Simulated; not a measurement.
# Nd4I11CdV4, revPBE: a self-consistent calculation at fixed positions

Program: an electronic-structure code (development build), plane waves with its own PAW datasets. The cell is a crystal's, with a point defect. It was generated, and needn't be a real material.

## Input

Lengths are in Å, energies in eV and positions fractional. Keys for the starting density, mixing and convergence are left out.

```yaml
crystal:
  lattice:
    - [10.399092, 5.26362, -0.059579]
    - [0.141002, 10.245237, 0.012875]
    - [-0.033009, 0.006438, 5.139545]
  atoms:
    - { symbol: Nd, position: [0.983849, 0.020089, 0.988382] }
    - { symbol: Nd, position: [0.989421, 0.522211, 0.006766] }
    - { symbol: Nd, position: [0.511564, 0.244507, 0.948102] }
    - { symbol: Nd, position: [0.502301, 0.757903, 0.044636] }
    - { symbol: I, position: [0.267527, 0.09047, 0.007533] }
    - { symbol: I, position: [0.243791, 0.654659, 0.967754] }
    - { symbol: I, position: [0.766899, 0.374606, 0.997951] }
    - { symbol: I, position: [0.73168, 0.865919, 0.963303] }
    - { symbol: I, position: [0.98233, 0.254149, 0.494576] }
    - { symbol: I, position: [0.989918, 0.754916, 0.489674] }
    - { symbol: I, position: [0.529014, 0.991506, 0.51286] }
    - { symbol: I, position: [0.497225, 0.494093, 0.522919] }
    - { symbol: I, position: [0.262054, 0.382321, 0.45358] }
    - { symbol: Cd, position: [0.242321, 0.877879, 0.528719] }
    - { symbol: I, position: [0.749167, 0.133308, 0.526714] }
    - { symbol: I, position: [0.751603, 0.615628, 0.500992] }
    - { symbol: V, position: [0.251637, 0.137641, 0.488469] }
    - { symbol: V, position: [0.222546, 0.645831, 0.4639] }
    - { symbol: V, position: [0.748038, 0.384624, 0.480968] }
    - { symbol: V, position: [0.75719, 0.869956, 0.51058] }
kpoints:
  mp_grid: { grid: [2, 2, 4], shift: [0.5, 0.5, 0.5] }
magnetization:
  spin_polarized: false
scf:
  occupations: { method: fermi_dirac }
  lower_state_search: "off"
hamiltonian:
  pseudopotentials: { kind: paw }
  xc: revpbe
total_charge: 1
basis:
  ecutwfc: 420
```

## Result

- Free energy: -131991.4447 eV per cell, -6599.5722 eV per atom (its zero depends on the PAW datasets)
- Energy extrapolated to zero smearing: -131989.6742 eV per cell
- Valence electrons: 314
- k-points at the start of the run: 8
- Spin: not polarised

Electrons near each atom are the smooth valence density's integral over a sphere (radii in Å: Nd 1.40, I 1.40, Cd 1.40, V 1.40). The spheres may overlap, only waves up to 11 Å⁻¹ are summed, and the values aren't ionic charges.

| Atom | Electrons |
|---|---|
| Nd 1 | 11.47 |
| Nd 2 | 11.48 |
| Nd 3 | 11.48 |
| Nd 4 | 11.47 |
| I 5 | 15.21 |
| I 6 | 15.22 |
| I 7 | 15.28 |
| I 8 | 15.33 |
| I 9 | 15.27 |
| I 10 | 15.34 |
| I 11 | 15.31 |
| I 12 | 15.20 |
| I 13 | 15.24 |
| Cd 14 | 18.86 |
| I 15 | 15.26 |
| I 16 | 15.32 |
| V 17 | 12.23 |
| V 18 | 12.57 |
| V 19 | 12.83 |
| V 20 | 12.91 |

Long-wave Fourier components of the smooth valence density, as its integral over the cell times exp(-iG·r), in electrons:

| h k l | d, Å | Re | Im |
|---|---|---|---|
| 1 0 0 | 10.325 | 0.97 | 5.79 |
| 1 1 0 | 9.277 | 4.20 | -3.29 |
| 0 1 0 | 9.077 | 5.41 | 8.07 |
| 2 1 0 | 5.787 | 8.07 | -12.1 |
| 1 -1 0 | 5.642 | -12.1 | -8.35 |
| 2 0 0 | 5.162 | -61.6 | 1.56 |
| 0 0 1 | 5.139 | -61.8 | 5.67 |
| 1 2 0 | 5.121 | -53.5 | -5.89 |
| 2 2 0 | 4.639 | -0.05 | -8.12 |
| 1 0 -1 | 4.625 | 4.84 | 4.70 |
| 1 0 1 | 4.577 | -9.55 | -4.35 |
| 0 2 0 | 4.538 | -3.31 | 5.13 |
| 1 1 -1 | 4.502 | 1.28 | -12.1 |
| 1 1 1 | 4.489 | -10.3 | 0.22 |

This state isn't known to be the ground state.
